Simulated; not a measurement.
# AuTi, r2SCAN: a self-consistent calculation at fixed positions

Program: an electronic-structure code (development build), plane waves with its own PAW datasets. The cell matches entry 1510312 of the Crystallography Open Database, at 0.992 times its volume per atom.

## Input

Lengths are in Å, energies in eV and positions fractional. Keys for the starting density, mixing and convergence are left out.

```yaml
crystal:
  lattice:
    - [3.24523079, 0.0, 0.0]
    - [0.0, 3.24523079, 0.0]
    - [0.0, 0.0, 3.24523079]
  atoms:
    - { symbol: Au, position: [0.0, 0.0, 0.0] }
    - { symbol: Ti, position: [0.5, 0.5, 0.5] }
kpoints:
  mp_grid: { grid: [6, 6, 6], shift: [0.5, 0.5, 0.5] }
magnetization:
  spin_polarized: false
scf:
  occupations: { method: fermi_dirac }
  lower_state_search: "off"
hamiltonian:
  pseudopotentials: { kind: paw }
  xc: r2scan
basis:
  ecutwfc: 500
```

## Result

- Free energy: -15668.5742 eV per cell, -7834.2871 eV per atom (its zero depends on the PAW datasets)
- Energy extrapolated to zero smearing: -15668.5185 eV per cell
- Valence electrons: 31
- k-points at the start of the run: 10
- Spin: not polarised

Electrons near each atom are the smooth valence density's integral over a sphere (radii in Å: Au 1.40, Ti 1.40). The spheres may overlap, only waves up to 11 Å⁻¹ are summed, and the values aren't ionic charges.

| Atom | Electrons |
|---|---|
| Au 1 | 18.04 |
| Ti 2 | 10.76 |

Long-wave Fourier components of the smooth valence density, as its integral over the cell times exp(-iG·r), in electrons:

| h k l | d, Å | Re | Im |
|---|---|---|---|
| 0 0 1 | 3.245 | 4.85 | 0.00 |
| 0 1 0 | 3.245 | 4.85 | 0.00 |
| 1 0 0 | 3.245 | 4.85 | 0.00 |
| 0 1 1 | 2.295 | 14.3 | 0.00 |
| 0 1 -1 | 2.295 | 14.3 | 0.00 |
| 1 0 1 | 2.295 | 14.3 | 0.00 |
| 1 0 -1 | 2.295 | 14.3 | 0.00 |
| 1 1 0 | 2.295 | 14.3 | 0.00 |
| 1 -1 0 | 2.295 | 14.3 | 0.00 |
| 1 1 1 | 1.874 | 1.77 | 0.00 |
| 1 1 -1 | 1.874 | 1.77 | 0.00 |
| 1 -1 1 | 1.874 | 1.77 | 0.00 |
| 1 -1 -1 | 1.874 | 1.77 | 0.00 |
| 0 0 2 | 1.623 | 8.13 | 0.00 |

This state isn't known to be the ground state.
